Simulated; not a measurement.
# Ni2F2, r2SCAN +U: a self-consistent calculation at fixed positions

Program: an electronic-structure code (development build), plane waves with its own PAW datasets. The cell is a known structure type with other elements put in, at an estimated volume. It was generated, and needn't be a real material.

## Input

Lengths are in Å, energies in eV and positions fractional. Keys for the starting density, mixing and convergence are left out.

```yaml
crystal:
  lattice:
    - [1.68019415, 2.91017898, 0.0]
    - [-1.68019415, 2.91017898, 0.0]
    - [0.0, 0.0, 4.060887]
  atoms:
    - { symbol: Ni, position: [0.0, 0.0, 0.0] }
    - { symbol: Ni, position: [0.0, 0.0, 0.5] }
    - { symbol: F, position: [0.33333, 0.33334, 0.25] }
    - { symbol: F, position: [0.66666, 0.66667, 0.75] }
kpoints:
  mp_grid: { grid: [6, 6, 5], shift: [0.0, 0.0, 0.5] }
magnetization:
  spin_polarized: true
scf:
  occupations: { method: fermi_dirac }
hamiltonian:
  pseudopotentials: { kind: paw }
  xc: r2scan
  hubbard:
    projectors: all-electron-ortho-atomic
    sites: [{ species: Ni, l: d, u: 3.23, j: 0.52 }]
basis:
  ecutwfc: 500
```

## Result

- Free energy: -13305.0864 eV per cell, -3326.2716 eV per atom (its zero depends on the PAW datasets)
- Energy extrapolated to zero smearing: -13305.0738 eV per cell
- Valence electrons: 50
- k-points at the start of the run: 92 (the crystal's symmetry wasn't imposed)
- Spin: collinear
- Total spin moment of the cell: about 2.2 μB

Electrons near each atom are the smooth valence density's integral over a sphere (radii in Å: Ni 1.38, F 0.96). The spheres may overlap, only waves up to 11 Å⁻¹ are summed, and the values aren't ionic charges. The spin moments are the program's own, from other spheres that don't overlap.

| Atom | Electrons | Spin moment, μB |
|---|---|---|
| Ni 1 | 17.98 | 1.02 |
| Ni 2 | 17.98 | 1.02 |
| F 3 | 6.76 | 0.04 |
| F 4 | 6.76 | 0.04 |

Long-wave Fourier components of the smooth valence density, as its integral over the cell times exp(-iG·r), in electrons:

| h k l | d, Å | Re | Im |
|---|---|---|---|
| 0 1 0 | 2.910 | 21.6 | 0.00 |
| 1 0 0 | 2.910 | 21.6 | 0.00 |
| 1 1 0 | 2.910 | 21.6 | 0.00 |
| 0 1 1 | 2.365 | -8.10 | 0.00 |
| 0 1 -1 | 2.365 | 8.13 | 0.00 |
| 1 0 1 | 2.365 | -8.13 | 0.00 |
| 1 0 -1 | 2.365 | 8.10 | 0.00 |
| 1 1 1 | 2.365 | 8.01 | 0.00 |
| 1 1 -1 | 2.365 | -8.01 | 0.00 |
| 0 0 2 | 2.030 | 13.2 | 0.00 |
| 1 -1 0 | 1.680 | 24.8 | 0.00 |
| 1 2 0 | 1.680 | 24.7 | 0.00 |
| 2 1 0 | 1.680 | 24.7 | 0.00 |
| 0 1 2 | 1.665 | 20.8 | 0.00 |

This state isn't known to be the ground state.
